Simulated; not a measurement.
# Ba3In2Br2O4, r2SCAN: a self-consistent calculation at fixed positions

Program: an electronic-structure code (development build), plane waves with its own PAW datasets. The cell is a crystal's, with a point defect. It was generated, and needn't be a real material.

## Input

Lengths are in Å, energies in eV and positions fractional. Keys for the starting density, mixing and convergence are left out.

```yaml
crystal:
  lattice:
    - [0.037594, 4.19618, -0.086781]
    - [4.148976, 0.037594, -0.042898]
    - [2.223632, 2.38057, -12.879777]
  atoms:
    - { symbol: Ba, position: [0.502681, 0.549582, 0.989868] }
    - { symbol: Ba, position: [0.311183, 0.397026, 0.293601] }
    - { symbol: Ba, position: [0.607917, 0.694492, 0.689349] }
    - { symbol: In, position: [0.051555, 0.053797, 0.839254] }
    - { symbol: In, position: [0.887719, 0.908179, 0.162777] }
    - { symbol: Br, position: [0.250431, 0.195864, 0.596072] }
    - { symbol: Br, position: [0.803667, 0.810919, 0.410163] }
    - { symbol: O, position: [0.630936, 0.09685, 0.799149] }
    - { symbol: O, position: [0.12505, 0.607261, 0.815263] }
    - { symbol: O, position: [0.376094, 0.883866, 0.178936] }
    - { symbol: O, position: [0.996314, 0.000965, 0.013265] }
kpoints:
  mp_grid: { grid: [5, 5, 2], shift: [0.5, 0.5, 0.0] }
magnetization:
  spin_polarized: false
scf:
  occupations: { method: fermi_dirac, width: 0.0622 }
  lower_state_search: "off"
hamiltonian:
  pseudopotentials: { kind: paw }
  xc: r2scan
basis:
  ecutwfc: 500
```

## Result

- Free energy: -36987.8221 eV per cell, -3362.5293 eV per atom (its zero depends on the PAW datasets)
- Energy extrapolated to zero smearing: -36987.8205 eV per cell
- Valence electrons: 94
- k-points at the start of the run: 26
- Spin: not polarised

Electrons near each atom are the smooth valence density's integral over a sphere (radii in Å: Ba 1.40, In 1.40, Br 1.40, O 0.95). The spheres may overlap, only waves up to 11 Å⁻¹ are summed, and the values aren't ionic charges.

| Atom | Electrons |
|---|---|
| Ba 1 | 7.35 |
| Ba 2 | 7.51 |
| Ba 3 | 7.56 |
| In 4 | 11.87 |
| In 5 | 11.91 |
| Br 6 | 6.23 |
| Br 7 | 6.17 |
| O 8 | 5.76 |
| O 9 | 5.77 |
| O 10 | 5.74 |
| O 11 | 5.73 |

Long-wave Fourier components of the smooth valence density, as its integral over the cell times exp(-iG·r), in electrons:

| h k l | d, Å | Re | Im |
|---|---|---|---|
| 0 0 1 | 12.805 | 17.9 | 5.62 |
| 0 0 2 | 6.402 | -16.5 | 1.56 |
| 0 0 3 | 4.268 | -12.1 | -2.22 |
| 1 0 1 | 4.165 | 9.05 | 1.18 |
| 1 0 0 | 4.111 | 7.63 | -1.94 |
| 0 1 1 | 4.107 | 16.1 | 2.65 |
| 0 1 0 | 4.082 | 17.9 | 9.17 |
| 1 0 2 | 3.826 | 3.71 | 8.64 |
| 0 1 2 | 3.760 | 2.55 | -6.71 |
| 1 0 -1 | 3.704 | 6.85 | -1.18 |
| 0 1 -1 | 3.702 | 2.88 | 4.22 |
| 1 0 3 | 3.312 | -1.60 | -2.11 |
| 0 1 3 | 3.255 | -11.0 | -6.57 |
| 0 0 4 | 3.201 | -3.72 | -3.96 |

This state isn't known to be the ground state.
